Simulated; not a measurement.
# Ce2Si2Pt8, PBE: a self-consistent calculation at fixed positions

Program: an electronic-structure code (development build), plane waves with its own PAW datasets. The cell is disordered. It was generated, and needn't be a real material.

## Input

Lengths are in Å, energies in eV and positions fractional. Keys for the starting density, mixing and convergence are left out.

```yaml
crystal:
  lattice:
    - [6.38554, -1.228107, -0.69429]
    - [0.338545, 4.939631, -0.448723]
    - [-0.781092, 0.471453, 6.973182]
  atoms:
    - { symbol: Ce, position: [0.595431, 0.36547, 0.513671] }
    - { symbol: Ce, position: [0.077111, 0.172966, 0.345178] }
    - { symbol: Si, position: [0.999783, 0.615729, 0.114724] }
    - { symbol: Si, position: [0.516033, 0.109737, 0.835403] }
    - { symbol: Pt, position: [0.223185, 0.366611, 0.774648] }
    - { symbol: Pt, position: [0.353196, 0.807463, 0.563729] }
    - { symbol: Pt, position: [0.171237, 0.856208, 0.844845] }
    - { symbol: Pt, position: [0.476365, 0.866427, 0.141681] }
    - { symbol: Pt, position: [0.684762, 0.710801, 0.879452] }
    - { symbol: Pt, position: [0.831306, 0.90402, 0.600861] }
    - { symbol: Pt, position: [0.916378, 0.188102, 0.921428] }
    - { symbol: Pt, position: [0.674049, 0.35889, 0.12795] }
kpoints:
  mp_grid: { grid: [3, 4, 3], shift: [0.0, 0.5, 0.0] }
magnetization:
  spin_polarized: false
scf:
  occupations: { method: fermi_dirac }
  lower_state_search: "off"
hamiltonian:
  pseudopotentials: { kind: paw }
  xc: pbe
basis:
  ecutwfc: 420
```

## Result

- Free energy: -114609.6434 eV per cell, -9550.8036 eV per atom (its zero depends on the PAW datasets)
- Energy extrapolated to zero smearing: -114609.4149 eV per cell
- Valence electrons: 176
- k-points at the start of the run: 18
- Spin: not polarised

Electrons near each atom are the smooth valence density's integral over a sphere (radii in Å: Ce 1.40, Si 1.40, Pt 1.40). The spheres may overlap, only waves up to 11 Å⁻¹ are summed, and the values aren't ionic charges.

| Atom | Electrons |
|---|---|
| Ce 1 | 9.49 |
| Ce 2 | 9.42 |
| Si 3 | 3.65 |
| Si 4 | 4.37 |
| Pt 5 | 17.18 |
| Pt 6 | 17.13 |
| Pt 7 | 17.42 |
| Pt 8 | 16.96 |
| Pt 9 | 17.40 |
| Pt 10 | 17.21 |
| Pt 11 | 17.42 |
| Pt 12 | 17.38 |

Long-wave Fourier components of the smooth valence density, as its integral over the cell times exp(-iG·r), in electrons:

| h k l | d, Å | Re | Im |
|---|---|---|---|
| 0 0 1 | 6.839 | 19.8 | 33.3 |
| 1 0 0 | 6.323 | -6.71 | 7.09 |
| 1 0 -1 | 5.293 | -10.4 | -4.20 |
| 0 1 0 | 4.933 | 17.7 | 9.88 |
| 1 0 1 | 4.186 | 15.3 | 28.4 |
| 1 -1 0 | 4.139 | 1.22 | 14.5 |
| 0 1 -1 | 4.114 | 7.86 | -12.0 |
| 0 1 1 | 3.896 | -19.1 | -2.30 |
| 1 -1 -1 | 3.715 | 3.94 | -20.9 |
| 1 1 0 | 3.680 | 16.2 | -24.5 |
| 1 1 -1 | 3.511 | 12.9 | -14.1 |
| 0 0 2 | 3.419 | 3.38 | -3.24 |
| 1 -1 1 | 3.389 | -16.7 | 19.0 |
| 1 0 -2 | 3.349 | -16.5 | -9.73 |

This state isn't known to be the ground state.
